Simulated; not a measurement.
# C4H8Cl4F4, r2SCAN: a self-consistent calculation at fixed positions

Program: an electronic-structure code (development build), plane waves with its own PAW datasets. The cell is disordered. It was generated, and needn't be a real material.

## Input

Lengths are in Å, energies in eV and positions fractional. Keys for the starting density, mixing and convergence are left out.

```yaml
crystal:
  lattice:
    - [7.296831, 0.296652, 0.50187]
    - [0.927171, 6.124503, -0.472122]
    - [-0.193103, -0.111295, 6.547699]
  atoms:
    - { symbol: C, position: [0.267728, 0.227785, 0.624531] }
    - { symbol: C, position: [0.865055, 0.421706, 0.434112] }
    - { symbol: C, position: [0.350187, 0.874119, 0.359177] }
    - { symbol: C, position: [0.676051, 0.992121, 0.327327] }
    - { symbol: H, position: [0.258158, 0.007358, 0.871906] }
    - { symbol: H, position: [0.12332, 0.837778, 0.657634] }
    - { symbol: H, position: [0.070631, 0.557649, 0.635998] }
    - { symbol: H, position: [0.374585, 0.786963, 0.679951] }
    - { symbol: H, position: [0.445625, 0.947332, 0.047877] }
    - { symbol: H, position: [0.240351, 0.622223, 0.834028] }
    - { symbol: H, position: [0.61627, 0.698693, 0.480457] }
    - { symbol: H, position: [0.869917, 0.79759, 0.610324] }
    - { symbol: Cl, position: [0.568499, 0.448035, 0.756024] }
    - { symbol: Cl, position: [0.016264, 0.401574, 0.963592] }
    - { symbol: Cl, position: [0.978664, 0.892009, 0.009341] }
    - { symbol: Cl, position: [0.437042, 0.419889, 0.309843] }
    - { symbol: F, position: [0.15889, 0.20245, 0.268365] }
    - { symbol: F, position: [0.006371, 0.959918, 0.406655] }
    - { symbol: F, position: [0.867414, 0.130289, 0.702409] }
    - { symbol: F, position: [0.717686, 0.240866, 0.062725] }
kpoints:
  mp_grid: { grid: [3, 3, 3], shift: [0.5, 0.5, 0.5] }
magnetization:
  spin_polarized: false
scf:
  occupations: { method: fermi_dirac, width: 0.1268 }
  lower_state_search: "off"
hamiltonian:
  pseudopotentials: { kind: paw }
  xc: r2scan
basis:
  ecutwfc: 500
```

## Result

- Free energy: -8655.3525 eV per cell, -432.7676 eV per atom (its zero depends on the PAW datasets)
- Energy extrapolated to zero smearing: -8655.0177 eV per cell
- Valence electrons: 80
- k-points at the start of the run: 14
- Spin: not polarised

Electrons near each atom are the smooth valence density's integral over a sphere (radii in Å: C 1.06, H 0.66, Cl 1.28, F 0.96). The spheres may overlap, only waves up to 11 Å⁻¹ are summed, and the values aren't ionic charges.

| Atom | Electrons |
|---|---|
| C 1 | 2.73 |
| C 2 | 2.67 |
| C 3 | 2.78 |
| C 4 | 2.70 |
| H 5 | 0.40 |
| H 6 | 0.35 |
| H 7 | 0.41 |
| H 8 | 0.40 |
| H 9 | 0.39 |
| H 10 | 0.35 |
| H 11 | 0.41 |
| H 12 | 0.33 |
| Cl 13 | 5.91 |
| Cl 14 | 5.88 |
| Cl 15 | 5.88 |
| Cl 16 | 5.91 |
| F 17 | 6.50 |
| F 18 | 6.50 |
| F 19 | 6.50 |
| F 20 | 6.49 |

Long-wave Fourier components of the smooth valence density, as its integral over the cell times exp(-iG·r), in electrons:

| h k l | d, Å | Re | Im |
|---|---|---|---|
| 1 0 0 | 7.184 | 12.7 | 3.09 |
| 0 0 1 | 6.510 | -2.41 | -6.11 |
| 0 1 0 | 6.072 | 6.35 | -18.8 |
| 1 1 0 | 5.139 | 17.8 | -0.90 |
| 1 0 1 | 4.968 | -3.20 | 6.23 |
| 0 1 -1 | 4.696 | -2.57 | 2.35 |
| 1 0 -1 | 4.691 | 9.01 | 4.48 |
| 1 -1 0 | 4.259 | 9.04 | 2.01 |
| 0 1 1 | 4.223 | -6.04 | -9.29 |
| 1 1 -1 | 4.133 | 0.40 | -1.94 |
| 1 1 1 | 3.942 | -0.15 | 7.94 |
| 1 -1 1 | 3.756 | -11.7 | -5.15 |
| 2 0 0 | 3.592 | 6.34 | 0.89 |
| 1 -1 -1 | 3.399 | -8.48 | 3.94 |

This state isn't known to be the ground state.
